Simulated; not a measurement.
# SnTiRh, PBE with spin-orbit coupling: a self-consistent calculation at fixed positions

Program: an electronic-structure code (development build), plane waves with its own PAW datasets. The cell is a known structure type with other elements put in, then strained and with its atoms displaced. It was generated, and needn't be a real material.

## Input

Lengths are in Å, energies in eV and positions fractional. Keys for the starting density, mixing and convergence are left out.

```yaml
crystal:
  lattice:
    - [0.083774, 3.118035, 3.120451]
    - [3.10484, 0.044779, 3.159446]
    - [3.127788, 3.179978, 0.021831]
  atoms:
    - { symbol: Sn, position: [0.505924, 0.494705, 0.507135] }
    - { symbol: Ti, position: [0.981927, 0.985983, 0.020811] }
    - { symbol: Rh, position: [0.261482, 0.216434, 0.229091] }
kpoints:
  mp_grid: { grid: [5, 5, 5], shift: [0.5, 0.0, 0.5] }
magnetization:
  noncollinear: true
  spin_orbit: true
scf:
  occupations: { method: fermi_dirac }
hamiltonian:
  pseudopotentials: { kind: paw_fr }
  xc: pbe
basis:
  ecutwfc: 420
```

## Result

- Free energy: -14932.3379 eV per cell, -4977.4460 eV per atom (its zero depends on the PAW datasets)
- Energy extrapolated to zero smearing: -14932.2739 eV per cell
- Valence electrons: 43
- k-points at the start of the run: 63
- Spin: spinor wavefunctions, with every site's spin moment under 0.01 μB

Electrons near each atom are the smooth valence density's integral over a sphere (radii in Å: Sn 1.40, Ti 1.40, Rh 1.40). The spheres may overlap, only waves up to 11 Å⁻¹ are summed, and the values aren't ionic charges.

| Atom | Electrons |
|---|---|
| Sn 1 | 12.45 |
| Ti 2 | 10.78 |
| Rh 3 | 16.50 |

Long-wave Fourier components of the smooth valence density, as its integral over the cell times exp(-iG·r), in electrons:

| h k l | d, Å | Re | Im |
|---|---|---|---|
| 1 1 1 | 3.649 | -4.51 | 13.0 |
| 0 0 1 | 3.615 | 0.42 | -12.8 |
| 0 1 0 | 3.579 | 1.40 | -11.5 |
| 1 0 0 | 3.519 | -2.06 | -10.8 |
| 1 1 0 | 3.128 | 4.76 | -0.06 |
| 1 0 1 | 3.125 | 4.79 | -1.47 |
| 0 1 1 | 3.073 | 5.36 | -4.10 |
| 1 1 2 | 2.230 | 18.6 | 2.13 |
| 0 1 -1 | 2.218 | 18.9 | 2.27 |
| 1 2 1 | 2.214 | 18.1 | 4.31 |
| 2 1 1 | 2.204 | 18.7 | 1.98 |
| 1 0 -1 | 2.171 | 18.3 | -0.18 |
| 1 -1 0 | 2.154 | 18.1 | -2.33 |
| 2 1 2 | 1.900 | 1.63 | -4.82 |

This state isn't known to be the ground state.
